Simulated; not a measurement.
# MnAuRu, PBE: a self-consistent calculation at fixed positions

Program: an electronic-structure code (development build), plane waves with its own PAW datasets. The cell is a known structure type with other elements put in, then strained and with its atoms displaced. It was generated, and needn't be a real material.

## Input

Lengths are in Å, energies in eV and positions fractional. Keys for the starting density, mixing and convergence are left out.

```yaml
crystal:
  lattice:
    - [-0.033245, 2.928571, 3.146093]
    - [2.978391, 0.029894, 3.082953]
    - [2.965677, 2.852718, 0.042608]
  atoms:
    - { symbol: Mn, position: [0.046693, 0.036897, 0.937626] }
    - { symbol: Au, position: [0.281678, 0.314666, 0.222088] }
    - { symbol: Ru, position: [0.49029, 0.555104, 0.494169] }
kpoints:
  mp_grid: { grid: [5, 5, 5], shift: [0.5, 0.5, 0.5] }
magnetization:
  spin_polarized: false
scf:
  occupations: { method: fermi_dirac }
  lower_state_search: "off"
hamiltonian:
  pseudopotentials: { kind: paw }
  xc: pbe
basis:
  ecutwfc: 420
```

## Result

- Free energy: -22922.8236 eV per cell, -7640.9412 eV per atom (its zero depends on the PAW datasets)
- Energy extrapolated to zero smearing: -22922.7007 eV per cell
- Valence electrons: 50
- k-points at the start of the run: 63
- Spin: not polarised

Electrons near each atom are the smooth valence density's integral over a sphere (radii in Å: Mn 1.40, Au 1.40, Ru 1.40). The spheres may overlap, only waves up to 11 Å⁻¹ are summed, and the values aren't ionic charges.

| Atom | Electrons |
|---|---|
| Mn 1 | 14.43 |
| Au 2 | 18.27 |
| Ru 3 | 15.07 |

Long-wave Fourier components of the smooth valence density, as its integral over the cell times exp(-iG·r), in electrons:

| h k l | d, Å | Re | Im |
|---|---|---|---|
| 1 0 0 | 3.510 | -2.67 | -16.8 |
| 1 1 1 | 3.457 | 6.08 | 13.0 |
| 0 1 0 | 3.413 | -4.30 | -10.7 |
| 0 0 1 | 3.391 | 1.85 | -8.73 |
| 1 1 0 | 3.092 | 8.75 | -1.24 |
| 0 1 1 | 2.988 | 7.99 | 1.40 |
| 1 0 1 | 2.874 | 7.98 | 2.16 |
| 1 0 -1 | 2.155 | 20.0 | -7.82 |
| 2 1 1 | 2.143 | 20.0 | -9.12 |
| 1 2 1 | 2.142 | 18.1 | -12.3 |
| 1 -1 0 | 2.088 | 20.8 | 3.50 |
| 0 1 -1 | 2.069 | 18.1 | -10.8 |
| 1 1 2 | 2.056 | 20.4 | -1.15 |
| 2 1 0 | 1.871 | 4.18 | 0.24 |

This state isn't known to be the ground state.
